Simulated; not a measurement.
# S4Cr2, r2SCAN: a self-consistent calculation at fixed positions

Program: an electronic-structure code (development build), plane waves with its own PAW datasets. The cell is a known structure type with other elements put in, at an estimated volume. It was generated, and needn't be a real material.

## Input

Lengths are in Å, energies in eV and positions fractional. Keys for the starting density, mixing and convergence are left out.

```yaml
crystal:
  lattice:
    - [3.670919, 0.0, 0.0]
    - [0.0, 3.670919, 0.0]
    - [0.0, 0.0, 7.489572]
  atoms:
    - { symbol: S, position: [0.0, 0.0, 0.0] }
    - { symbol: S, position: [0.5, 0.5, 0.0] }
    - { symbol: S, position: [0.5, 0.0, 0.63] }
    - { symbol: S, position: [0.0, 0.5, 0.37] }
    - { symbol: Cr, position: [0.5, 0.0, 0.27] }
    - { symbol: Cr, position: [0.0, 0.5, 0.73] }
kpoints:
  mp_grid: { grid: [5, 5, 3], shift: [0.5, 0.5, 0.0] }
magnetization:
  spin_polarized: false
scf:
  occupations: { method: fermi_dirac }
  lower_state_search: "off"
hamiltonian:
  pseudopotentials: { kind: paw }
  xc: r2scan
basis:
  ecutwfc: 500
```

## Result

- Free energy: -10385.5557 eV per cell, -1730.9259 eV per atom (its zero depends on the PAW datasets)
- Energy extrapolated to zero smearing: -10385.3463 eV per cell
- Valence electrons: 52
- k-points at the start of the run: 12
- Spin: not polarised

Electrons near each atom are the smooth valence density's integral over a sphere (radii in Å: S 1.32, Cr 1.40). The spheres may overlap, only waves up to 11 Å⁻¹ are summed, and the values aren't ionic charges.

| Atom | Electrons |
|---|---|
| S 1 | 5.22 |
| S 2 | 5.22 |
| S 3 | 5.22 |
| S 4 | 5.22 |
| Cr 5 | 12.88 |
| Cr 6 | 12.88 |

Long-wave Fourier components of the smooth valence density, as the integral over the cell of the density times exp(-iG·r), in electrons:

| h k l | d, Å | Re | Im |
|---|---|---|---|
| 0 0 1 | 7.490 | -0.05 | 0.00 |
| 0 0 2 | 3.745 | -14.0 | 0.00 |
| 0 1 1 | 3.296 | 0.00 | -15.1 |
| 0 1 -1 | 3.296 | 0.00 | 15.1 |
| 1 0 1 | 3.296 | 0.00 | 15.1 |
| 1 0 -1 | 3.296 | 0.00 | -15.1 |
| 0 1 2 | 2.622 | 0.00 | 0.22 |
| 0 1 -2 | 2.622 | 0.00 | -0.22 |
| 1 0 2 | 2.622 | 0.00 | -0.22 |
| 1 0 -2 | 2.622 | 0.00 | 0.22 |
| 1 1 0 | 2.596 | -16.7 | 0.00 |
| 1 -1 0 | 2.596 | -16.7 | 0.00 |
| 0 0 3 | 2.497 | 12.0 | 0.00 |
| 1 1 1 | 2.453 | 7.63 | 0.00 |

This state isn't known to be the ground state. Spin polarisation was switched off, and a magnetic state may lie much lower.
